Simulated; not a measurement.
# P10Nd2, r2SCAN: a self-consistent calculation at fixed positions

Program: an electronic-structure code (development build), plane waves with its own PAW datasets. The cell is a known structure type with other elements put in, at an estimated volume. It was generated, and needn't be a real material.

## Input

Lengths are in Å, energies in eV and positions fractional. Keys for the starting density, mixing and convergence are left out.

```yaml
crystal:
  lattice:
    - [4.892399, 0.0, 0.0]
    - [0.0, 9.579715, 0.0]
    - [-1.356458, 0.0, 5.320423]
  atoms:
    - { symbol: P, position: [0.8804, 0.0901, 0.5395] }
    - { symbol: P, position: [0.1196, 0.5901, 0.4605] }
    - { symbol: P, position: [0.1196, 0.9099, 0.4605] }
    - { symbol: P, position: [0.8804, 0.4099, 0.5395] }
    - { symbol: Nd, position: [0.4673, 0.25, 0.13389] }
    - { symbol: Nd, position: [0.5327, 0.75, 0.86611] }
    - { symbol: P, position: [0.7918, 0.03809, 0.8947] }
    - { symbol: P, position: [0.2082, 0.53809, 0.1053] }
    - { symbol: P, position: [0.2082, 0.96191, 0.1053] }
    - { symbol: P, position: [0.7918, 0.46191, 0.8947] }
    - { symbol: P, position: [0.2113, 0.25, 0.5806] }
    - { symbol: P, position: [0.7887, 0.75, 0.4194] }
kpoints:
  mp_grid: { grid: [4, 2, 4], shift: [0.0, 0.0, 0.0] }
magnetization:
  spin_polarized: false
scf:
  occupations: { method: fermi_dirac, width: 0.0301 }
  lower_state_search: standard
hamiltonian:
  pseudopotentials: { kind: paw }
  xc: r2scan
total_charge: 1
basis:
  ecutwfc: 500
```

## Result

- Free energy: -22292.3716 eV per cell, -1857.6976 eV per atom (its zero depends on the PAW datasets)
- Energy extrapolated to zero smearing: -22292.3016 eV per cell
- Valence electrons: 77
- k-points at the start of the run: 20
- Spin: not polarised

Electrons near each atom are the smooth valence density's integral over a sphere (radii in Å: P 1.39, Nd 1.40). The spheres may overlap, only waves up to 11 Å⁻¹ are summed, and the values aren't ionic charges.

| Atom | Electrons |
|---|---|
| P 1 | 4.89 |
| P 2 | 4.89 |
| P 3 | 4.89 |
| P 4 | 4.89 |
| Nd 5 | 11.39 |
| Nd 6 | 11.39 |
| P 7 | 4.68 |
| P 8 | 4.68 |
| P 9 | 4.68 |
| P 10 | 4.68 |
| P 11 | 4.69 |
| P 12 | 4.69 |

Long-wave Fourier components of the smooth valence density, as its integral over the cell times exp(-iG·r), in electrons:

| h k l | d, Å | Re | Im |
|---|---|---|---|
| 0 0 1 | 5.320 | 5.27 | 0.00 |
| 0 2 0 | 4.790 | -9.08 | 0.00 |
| 1 0 0 | 4.741 | -4.88 | 0.00 |
| 0 1 1 | 4.651 | -7.79 | 0.00 |
| 0 1 -1 | 4.651 | 7.79 | 0.00 |
| 1 1 0 | 4.249 | -2.42 | 0.00 |
| 1 -1 0 | 4.249 | 2.42 | 0.00 |
| 1 0 -1 | 4.075 | -9.76 | 0.00 |
| 1 1 -1 | 3.749 | -13.5 | 0.00 |
| 1 -1 -1 | 3.749 | 13.5 | 0.00 |
| 0 2 1 | 3.560 | -3.36 | 0.00 |
| 0 2 -1 | 3.560 | -3.36 | 0.00 |
| 1 2 0 | 3.369 | 18.2 | 0.00 |
| 1 -2 0 | 3.369 | 18.2 | 0.00 |

This state isn't known to be the ground state.
